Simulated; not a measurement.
# PbTiO3, a composed functional: a self-consistent calculation at fixed positions

Program: an electronic-structure code (development build), plane waves with its own PAW datasets. The cell matches entry 2107521 of the Crystallography Open Database, at 0.986 times its volume per atom.

## Input

Lengths are in Å, energies in eV and positions fractional. Keys for the starting density, mixing and convergence are left out.

```yaml
crystal:
  lattice:
    - [3.881502, 0.0, 0.0]
    - [0.0, 3.881502, 0.0]
    - [0.0, 0.0, 4.131064]
  atoms:
    - { symbol: Pb, position: [0.0, 0.0, 0.0] }
    - { symbol: Ti, position: [0.5, 0.5, 0.5382], spin: 1.0 }
    - { symbol: O, position: [0.5, 0.5, 0.113] }
    - { symbol: O, position: [0.5, 0.0, 0.615] }
    - { symbol: O, position: [0.0, 0.5, 0.615] }
kpoints:
  mp_grid: { grid: [3, 3, 3], shift: [0, 0, 0] }
magnetization:
  spin_polarized: true
scf:
  occupations: { method: fermi_dirac }
hamiltonian:
  pseudopotentials: { kind: paw }
  xc: { exchange: pbe, correlation: pbe, exx: { coeff: 0.44 } }
basis:
  ecutwfc: 420
```

## Result

The hybrid ran on the mesh above. Its free energy and density were then corrected to a 5×5×4 mesh, by adding the change that a PBE run showed between the two meshes.

- Free energy: -16112.7095 eV per cell, -3222.5419 eV per atom (its zero depends on the PAW datasets)
- Valence electrons: 44
- k-points at the start of the run: 6
- Spin: collinear, with every site's spin moment under 0.01 μB

Electrons near each atom are the smooth valence density's integral over a sphere (radii in Å: Pb 1.40, Ti 1.40, O 0.95). The spheres may overlap, only waves up to 11 Å⁻¹ are summed, and the values aren't ionic charges.

| Atom | Electrons |
|---|---|
| Pb 1 | 11.80 |
| Ti 2 | 11.99 |
| O 3 | 5.78 |
| O 4 | 5.80 |
| O 5 | 5.80 |

Long-wave Fourier components of the smooth valence density, as its integral over the cell times exp(-iG·r), in electrons:

| h k l | d, Å | Re | Im |
|---|---|---|---|
| 0 0 1 | 4.131 | -2.72 | 5.50 |
| 0 1 0 | 3.881 | -4.26 | 0.00 |
| 1 0 0 | 3.881 | -4.26 | 0.00 |
| 0 1 1 | 2.829 | 10.2 | 1.24 |
| 0 1 -1 | 2.829 | 10.2 | -1.24 |
| 1 0 1 | 2.829 | 10.2 | 1.24 |
| 1 0 -1 | 2.829 | 10.2 | -1.24 |
| 1 1 0 | 2.745 | 9.03 | 0.00 |
| 1 -1 0 | 2.745 | 9.03 | 0.00 |
| 1 1 1 | 2.286 | 8.19 | -5.91 |
| 1 1 -1 | 2.286 | 8.19 | 5.91 |
| 1 -1 1 | 2.286 | 8.19 | -5.91 |
| 1 -1 -1 | 2.286 | 8.19 | 5.91 |
| 0 0 2 | 2.066 | 10.1 | -11.8 |

This state isn't known to be the ground state.
